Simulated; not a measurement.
# LaPt5, a composed functional: a self-consistent calculation at fixed positions

Program: an electronic-structure code (development build), plane waves with its own PAW datasets. The cell matches entry 1538760 of the Crystallography Open Database, at 1.004 times its volume per atom.

## Input

Lengths are in Å, energies in eV and positions fractional. Keys for the starting density, mixing and convergence are left out.

```yaml
crystal:
  lattice:
    - [2.696475, 4.670429, 0.0]
    - [-2.696475, 4.670429, 0.0]
    - [0.0, 0.0, 4.381647]
  atoms:
    - { symbol: La, position: [0.0, 0.0, 0.0] }
    - { symbol: Pt, position: [0.3333, 0.3334, 0.0] }
    - { symbol: Pt, position: [0.6666, 0.6667, 0.0] }
    - { symbol: Pt, position: [0.5, 0.5, 0.5] }
    - { symbol: Pt, position: [0.5, 0.0, 0.5] }
    - { symbol: Pt, position: [0.0, 0.5, 0.5] }
kpoints:
  mp_grid: { grid: [4, 4, 4], shift: [0.0, 0.0, 0.0] }
magnetization:
  spin_polarized: false
scf:
  occupations: { method: fermi_dirac }
  lower_state_search: "off"
hamiltonian:
  pseudopotentials: { kind: paw }
  xc: { exchange: r2scan, correlation: pbe }
basis:
  ecutwfc: 500
```

## Result

- Free energy: -68943.4254 eV per cell, -11490.5709 eV per atom (its zero depends on the PAW datasets)
- Energy extrapolated to zero smearing: -68943.3726 eV per cell
- Valence electrons: 101
- k-points at the start of the run: 21
- Spin: not polarised

Electrons near each atom are the smooth valence density's integral over a sphere (radii in Å: La 1.40, Pt 1.40). The spheres may overlap, only waves up to 11 Å⁻¹ are summed, and the values aren't ionic charges.

| Atom | Electrons |
|---|---|
| La 1 | 8.15 |
| Pt 2 | 17.18 |
| Pt 3 | 17.18 |
| Pt 4 | 17.18 |
| Pt 5 | 17.18 |
| Pt 6 | 17.18 |

Long-wave Fourier components of the smooth valence density, as its integral over the cell times exp(-iG·r), in electrons:

| h k l | d, Å | Re | Im |
|---|---|---|---|
| 0 1 0 | 4.670 | -22.1 | 0.00 |
| 1 0 0 | 4.670 | -22.1 | 0.00 |
| 1 1 0 | 4.670 | -22.1 | 0.00 |
| 0 0 1 | 4.382 | -7.46 | 0.00 |
| 0 1 1 | 3.196 | 4.35 | 0.00 |
| 0 1 -1 | 3.196 | 4.35 | 0.00 |
| 1 0 1 | 3.196 | 4.35 | 0.00 |
| 1 0 -1 | 3.196 | 4.35 | 0.00 |
| 1 1 1 | 3.196 | 4.36 | 0.00 |
| 1 1 -1 | 3.196 | 4.36 | 0.00 |
| 1 -1 0 | 2.696 | 12.8 | 0.01 |
| 1 2 0 | 2.696 | 12.8 | -0.01 |
| 2 1 0 | 2.696 | 12.8 | 0.01 |
| 0 2 0 | 2.335 | 18.5 | 0.01 |

This state isn't known to be the ground state.
